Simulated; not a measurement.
# W2Te2Co2, r2SCAN: a self-consistent calculation at fixed positions

Program: an electronic-structure code (development build), plane waves with its own PAW datasets. The cell is a known structure type with other elements put in, at an estimated volume. It was generated, and needn't be a real material.

## Input

Lengths are in Å, energies in eV and positions fractional. Keys for the starting density, mixing and convergence are left out.

```yaml
crystal:
  lattice:
    - [5.260113, 0.0, 0.0]
    - [0.0, 5.068296, 0.0]
    - [0.0, 0.0, 8.871726]
  atoms:
    - { symbol: W, position: [0.0, 0.0, 0.5498] }
    - { symbol: W, position: [0.5, 0.5, 0.4502] }
    - { symbol: Te, position: [0.0, 0.0, 0.0127] }
    - { symbol: Te, position: [0.5, 0.5, 0.9873] }
    - { symbol: Co, position: [0.0, 0.5, 0.2725] }
    - { symbol: Co, position: [0.5, 0.0, 0.7275] }
kpoints:
  mp_grid: { grid: [4, 4, 2], shift: [0.5, 0.0, 0.5] }
magnetization:
  spin_polarized: false
scf:
  occupations: { method: fermi_dirac }
  lower_state_search: "off"
hamiltonian:
  pseudopotentials: { kind: paw }
  xc: r2scan
basis:
  ecutwfc: 500
```

## Result

- Free energy: -45025.9207 eV per cell, -7504.3201 eV per atom (its zero depends on the PAW datasets)
- Energy extrapolated to zero smearing: -45025.6811 eV per cell
- Valence electrons: 94
- k-points at the start of the run: 6
- Spin: not polarised

Electrons near each atom are the smooth valence density's integral over a sphere (radii in Å: W 1.40, Te 1.40, Co 1.39). The spheres may overlap, only waves up to 11 Å⁻¹ are summed, and the values aren't ionic charges.

| Atom | Electrons |
|---|---|
| W 1 | 11.61 |
| W 2 | 11.61 |
| Te 3 | 13.78 |
| Te 4 | 13.78 |
| Co 5 | 15.80 |
| Co 6 | 15.80 |

Long-wave Fourier components of the smooth valence density, as its integral over the cell times exp(-iG·r), in electrons:

| h k l | d, Å | Re | Im |
|---|---|---|---|
| 0 0 1 | 8.872 | 0.64 | 0.00 |
| 1 0 1 | 4.525 | 0.00 | -24.7 |
| 1 0 -1 | 4.525 | 0.00 | 24.7 |
| 0 0 2 | 4.436 | 12.3 | 0.00 |
| 0 1 1 | 4.401 | 0.00 | 32.9 |
| 0 1 -1 | 4.401 | 0.00 | -32.9 |
| 1 1 0 | 3.650 | 11.6 | 0.00 |
| 1 -1 0 | 3.650 | 11.6 | 0.00 |
| 1 0 2 | 3.391 | 0.00 | -5.03 |
| 1 0 -2 | 3.391 | 0.00 | 5.03 |
| 1 1 1 | 3.375 | 8.92 | 0.00 |
| 1 1 -1 | 3.375 | 8.92 | 0.00 |
| 1 -1 1 | 3.375 | 8.92 | 0.00 |
| 1 -1 -1 | 3.375 | 8.92 | 0.00 |

This state isn't known to be the ground state.
